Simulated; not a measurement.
# FeP, r2SCAN +U: a self-consistent calculation at fixed positions

Program: an electronic-structure code (development build), plane waves with its own PAW datasets. The cell is a known structure type with other elements put in, at an estimated volume. It was generated, and needn't be a real material.

## Input

Lengths are in Å, energies in eV and positions fractional. Keys for the starting density, mixing and convergence are left out.

```yaml
crystal:
  lattice:
    - [0.0, 2.53248469, 2.53248469]
    - [2.53248469, 0.0, 2.53248469]
    - [2.53248469, 2.53248469, 0.0]
  atoms:
    - { symbol: Fe, position: [0.0, 0.0, 0.0], spin: 5.0 }
    - { symbol: P, position: [0.5, 0.5, 0.5] }
kpoints:
  mp_grid: { grid: [6, 6, 6], shift: [0.0, 0.0, 0.0] }
magnetization:
  spin_polarized: true
scf:
  occupations: { method: fermi_dirac, width: 0.0172 }
hamiltonian:
  pseudopotentials: { kind: paw }
  xc: r2scan
  hubbard:
    projectors: all-electron-ortho-atomic
    sites: [{ species: Fe, l: d, u_eff: 3.33 }]
basis:
  ecutwfc: 500
```

## Result

- Free energy: -5243.3780 eV per cell, -2621.6890 eV per atom (its zero depends on the PAW datasets)
- Energy extrapolated to zero smearing: -5243.3773 eV per cell
- Valence electrons: 21
- k-points at the start of the run: 112 (the crystal's symmetry wasn't imposed)
- Spin: collinear
- Total spin moment of the cell: about 3.0 μB

Electrons near each atom are the smooth valence density's integral over a sphere (radii in Å: Fe 1.40, P 1.39). The spheres may overlap, only waves up to 11 Å⁻¹ are summed, and the values aren't ionic charges. The spin moments are the program's own, from other spheres that don't overlap.

| Atom | Electrons | Spin moment, μB |
|---|---|---|
| Fe 1 | 15.28 | 3.32 |
| P 2 | 4.59 | -0.28 |

Eigenvalues of the Hubbard occupation matrices (spin up; spin down):

- Fe 1 3d: 0.94 0.95 0.99 1.00 1.00; 0.04 0.05 0.19 0.25 0.98

Long-wave Fourier components of the smooth valence density, as its integral over the cell times exp(-iG·r), in electrons:

| h k l | d, Å | Re | Im |
|---|---|---|---|
| 0 0 1 | 2.924 | 9.44 | 0.00 |
| 0 1 0 | 2.924 | 9.44 | 0.00 |
| 1 0 0 | 2.924 | 9.51 | 0.00 |
| 1 1 1 | 2.924 | 9.51 | 0.00 |
| 0 1 1 | 2.533 | 11.2 | 0.00 |
| 1 0 1 | 2.533 | 11.3 | 0.00 |
| 1 1 0 | 2.533 | 11.3 | 0.00 |
| 0 1 -1 | 1.791 | 7.39 | 0.00 |
| 1 0 -1 | 1.791 | 7.54 | 0.00 |
| 1 1 2 | 1.791 | 7.54 | 0.00 |
| 1 2 1 | 1.791 | 7.54 | 0.00 |
| 1 -1 0 | 1.791 | 7.54 | 0.00 |
| 2 1 1 | 1.791 | 7.74 | 0.00 |
| 0 1 2 | 1.527 | 6.30 | 0.00 |

This state isn't known to be the ground state.
